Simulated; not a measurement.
# Tb4Pt4, PBE: a self-consistent calculation at fixed positions

Program: an electronic-structure code (development build), plane waves with its own PAW datasets. The cell matches entry 1523377 of the Crystallography Open Database, at 1.048 times its volume per atom.

## Input

Lengths are in Å, energies in eV and positions fractional. Keys for the starting density, mixing and convergence are left out.

```yaml
crystal:
  lattice:
    - [7.12298578, 0.0, 0.0]
    - [0.0, 4.56041725, 0.0]
    - [0.0, 0.0, 5.65126093]
  atoms:
    - { symbol: Tb, position: [0.0334, 0.25, 0.662] }
    - { symbol: Tb, position: [0.4666, 0.75, 0.162] }
    - { symbol: Tb, position: [0.5334, 0.25, 0.838] }
    - { symbol: Tb, position: [0.9666, 0.75, 0.338] }
    - { symbol: Pt, position: [0.177, 0.25, 0.148] }
    - { symbol: Pt, position: [0.323, 0.75, 0.648] }
    - { symbol: Pt, position: [0.677, 0.25, 0.352] }
    - { symbol: Pt, position: [0.823, 0.75, 0.852] }
kpoints:
  mp_grid: { grid: [3, 4, 3], shift: [0.5, 0.0, 0.5] }
magnetization:
  spin_polarized: true
scf:
  occupations: { method: fermi_dirac }
hamiltonian:
  pseudopotentials: { kind: paw }
  xc: pbe
basis:
  ecutwfc: 420
```

## Result

- Free energy: -89872.9649 eV per cell, -11234.1206 eV per atom (its zero depends on the PAW datasets)
- Energy extrapolated to zero smearing: -89872.6090 eV per cell
- Valence electrons: 148
- k-points at the start of the run: 12
- Spin: collinear
- Total spin moment of the cell: about 23.6 μB

Electrons near each atom are the smooth valence density's integral over a sphere (radii in Å: Tb 1.40, Pt 1.40). The spheres may overlap, only waves up to 11 Å⁻¹ are summed, and the values aren't ionic charges. The spin moments are the program's own, from other spheres that don't overlap.

| Atom | Electrons | Spin moment, μB |
|---|---|---|
| Tb 1 | 16.87 | 5.80 |
| Tb 2 | 16.87 | 5.80 |
| Tb 3 | 16.87 | 5.80 |
| Tb 4 | 16.87 | 5.80 |
| Pt 5 | 16.94 | 0.03 |
| Pt 6 | 16.94 | 0.03 |
| Pt 7 | 16.94 | 0.03 |
| Pt 8 | 16.94 | 0.03 |

Long-wave Fourier components of the smooth valence density, as its integral over the cell times exp(-iG·r), in electrons:

| h k l | d, Å | Re | Im |
|---|---|---|---|
| 1 0 1 | 4.427 | -14.9 | 0.00 |
| 1 0 -1 | 4.427 | -14.9 | 0.00 |
| 2 0 0 | 3.562 | 17.0 | 0.00 |
| 0 1 1 | 3.549 | 3.88 | 0.00 |
| 0 1 -1 | 3.549 | -3.88 | 0.00 |
| 1 1 1 | 3.176 | -19.3 | 0.00 |
| 1 1 -1 | 3.176 | -19.3 | 0.00 |
| 1 -1 1 | 3.176 | 19.3 | 0.00 |
| 1 -1 -1 | 3.176 | 19.3 | 0.00 |
| 2 0 1 | 3.013 | -11.7 | 0.00 |
| 2 0 -1 | 3.013 | 11.7 | 0.00 |
| 0 0 2 | 2.826 | -31.3 | 0.00 |
| 2 1 0 | 2.807 | -50.0 | 0.00 |
| 2 -1 0 | 2.807 | 50.0 | 0.00 |

This state isn't known to be the ground state. An open f shell has many self-consistent states, and a run often ends in a higher one.
